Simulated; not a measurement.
# Ti2O6La2, PBE +U: a self-consistent calculation at fixed positions

Program: an electronic-structure code (development build), plane waves with its own PAW datasets. The cell is a known structure type with other elements put in, at an estimated volume. It was generated, and needn't be a real material.

## Input

Lengths are in Å, energies in eV and positions fractional. Keys for the starting density, mixing and convergence are left out.

```yaml
crystal:
  lattice:
    - [0.0, 4.03221612, 4.03221612]
    - [4.03221612, 0.0, 4.03221612]
    - [4.03221612, 4.03221612, 0.0]
  symmetry: { detect: false, time_reversal: true }
  atoms:
    - { symbol: Ti, position: [0.0, 0.0, 0.0], spin: 1.0 }
    - { symbol: Ti, position: [0.5, 0.5, 0.5], spin: 1.0 }
    - { symbol: O, position: [0.75, 0.25, 0.25] }
    - { symbol: O, position: [0.25, 0.75, 0.75] }
    - { symbol: O, position: [0.25, 0.75, 0.25] }
    - { symbol: O, position: [0.75, 0.25, 0.75] }
    - { symbol: O, position: [0.25, 0.25, 0.75] }
    - { symbol: O, position: [0.75, 0.75, 0.25] }
    - { symbol: La, position: [0.25, 0.25, 0.25] }
    - { symbol: La, position: [0.75, 0.75, 0.75] }
kpoints:
  mp_grid: { grid: [4, 4, 4], shift: [0.0, 0.0, 0.0] }
magnetization:
  spin_polarized: true
scf:
  occupations: { method: fermi_dirac }
hamiltonian:
  pseudopotentials: { kind: paw }
  xc: pbe
  hubbard:
    projectors: all-electron-ortho-atomic
    sites: [{ species: Ti, l: d, u_eff: 4.48 }]
basis:
  ecutwfc: 420
```

## Result

- Free energy: -20913.8582 eV per cell, -2091.3858 eV per atom (its zero depends on the PAW datasets)
- Energy extrapolated to zero smearing: -20913.8544 eV per cell
- Valence electrons: 82
- k-points at the start of the run: 36
- Spin: collinear
- Total spin moment of the cell: about 2.0 μB

Electrons near each atom are the smooth valence density's integral over a sphere (radii in Å: Ti 1.40, O 0.95, La 1.40). The spheres may overlap, only waves up to 11 Å⁻¹ are summed, and the values aren't ionic charges. The spin moments are the program's own, from other spheres that don't overlap.

| Atom | Electrons | Spin moment, μB |
|---|---|---|
| Ti 1 | 11.68 | 0.67 |
| Ti 2 | 11.68 | 0.67 |
| O 3 | 5.72 | -0.01 |
| O 4 | 5.72 | -0.01 |
| O 5 | 5.72 | -0.01 |
| O 6 | 5.72 | -0.01 |
| O 7 | 5.72 | 0.00 |
| O 8 | 5.72 | 0.00 |
| La 9 | 8.04 | 0.04 |
| La 10 | 8.04 | 0.04 |

Long-wave Fourier components of the smooth valence density, as the integral over the cell of the density times exp(-iG·r), in electrons:

| h k l | d, Å | Re | Im |
|---|---|---|---|
| 0 1 0 | 4.656 | 0.02 | 0.00 |
| 1 0 0 | 4.656 | -0.02 | 0.00 |
| 0 1 1 | 4.032 | 16.1 | 0.00 |
| 1 0 1 | 4.032 | 16.1 | 0.00 |
| 1 1 0 | 4.032 | 16.1 | 0.00 |
| 0 1 -1 | 2.851 | 12.5 | 0.00 |
| 1 0 -1 | 2.851 | 12.5 | 0.00 |
| 1 1 2 | 2.851 | 12.4 | 0.00 |
| 1 2 1 | 2.851 | 12.3 | 0.00 |
| 1 -1 0 | 2.851 | 12.4 | 0.00 |
| 2 1 1 | 2.851 | 12.3 | 0.00 |
| 1 1 -1 | 2.432 | -0.03 | 0.00 |
| 1 2 0 | 2.432 | 0.09 | 0.00 |
| 2 1 0 | 2.432 | -0.13 | 0.00 |

This state isn't known to be the ground state.
